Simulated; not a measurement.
# Co2O2CaP2, PBE +U: a self-consistent calculation at fixed positions

Program: an electronic-structure code (development build), plane waves with its own PAW datasets. The cell is a known structure type with other elements put in, at an estimated volume. It was generated, and needn't be a real material.

## Input

Lengths are in Å, energies in eV and positions fractional. Keys for the starting density, mixing and convergence are left out.

```yaml
crystal:
  lattice:
    - [2.568398, 4.448594, 0.0]
    - [-2.568398, 4.448594, 0.0]
    - [0.0, 0.0, 7.606028]
  atoms:
    - { symbol: Co, position: [0.6667, 0.6666, 0.7], spin: 3.0 }
    - { symbol: Co, position: [0.3333, 0.3334, 0.3], spin: 3.0 }
    - { symbol: O, position: [0.6667, 0.6666, 0.45] }
    - { symbol: O, position: [0.3333, 0.3334, 0.55] }
    - { symbol: Ca, position: [0.0, 0.0, 0.0] }
    - { symbol: P, position: [0.6667, 0.6666, 0.25] }
    - { symbol: P, position: [0.3333, 0.3334, 0.75] }
kpoints:
  mp_grid: { grid: [4, 4, 3], shift: [0.0, 0.0, 0.5] }
magnetization:
  spin_polarized: true
scf:
  occupations: { method: fermi_dirac }
hamiltonian:
  pseudopotentials: { kind: paw }
  xc: pbe
  hubbard:
    projectors: all-electron-ortho-atomic
    sites: [{ species: Co, l: d, u: 6.21, j: 0.57 }]
    double_counting: amf
basis:
  ecutwfc: 420
```

## Result

- Free energy: -14717.3432 eV per cell, -2102.4776 eV per atom (its zero depends on the PAW datasets)
- Energy extrapolated to zero smearing: -14717.3135 eV per cell
- Valence electrons: 66
- k-points at the start of the run: 17
- Spin: collinear
- Total spin moment of the cell: about 1.8 μB

Electrons near each atom are the smooth valence density's integral over a sphere (radii in Å: Co 1.39, O 0.95, Ca 1.40, P 1.39). The spheres may overlap, only waves up to 11 Å⁻¹ are summed, and the values aren't ionic charges. The spin moments are the program's own, from other spheres that don't overlap.

| Atom | Electrons | Spin moment, μB |
|---|---|---|
| Co 1 | 15.89 | 0.82 |
| Co 2 | 15.89 | 0.82 |
| O 3 | 5.91 | 0.00 |
| O 4 | 5.91 | 0.00 |
| Ca 5 | 8.26 | 0.01 |
| P 6 | 5.58 | -0.01 |
| P 7 | 5.58 | -0.01 |

Long-wave Fourier components of the smooth valence density, as its integral over the cell times exp(-iG·r), in electrons:

| h k l | d, Å | Re | Im |
|---|---|---|---|
| 0 0 1 | 7.606 | -12.0 | 0.00 |
| 0 1 0 | 4.449 | -15.7 | 0.00 |
| 1 1 0 | 4.449 | -15.6 | 0.00 |
| 1 0 0 | 4.449 | -15.6 | 0.00 |
| 0 1 1 | 3.840 | 0.19 | 0.00 |
| 0 1 -1 | 3.840 | 30.9 | 0.00 |
| 1 1 1 | 3.840 | 30.9 | 0.00 |
| 1 1 -1 | 3.840 | 0.17 | 0.00 |
| 1 0 1 | 3.840 | 0.17 | 0.00 |
| 1 0 -1 | 3.840 | 30.9 | 0.00 |
| 0 0 2 | 3.803 | -12.8 | 0.00 |
| 0 1 2 | 2.891 | 21.3 | 0.00 |
| 0 1 -2 | 2.891 | 5.29 | 0.00 |
| 1 0 2 | 2.891 | 21.3 | 0.00 |

This state isn't known to be the ground state.
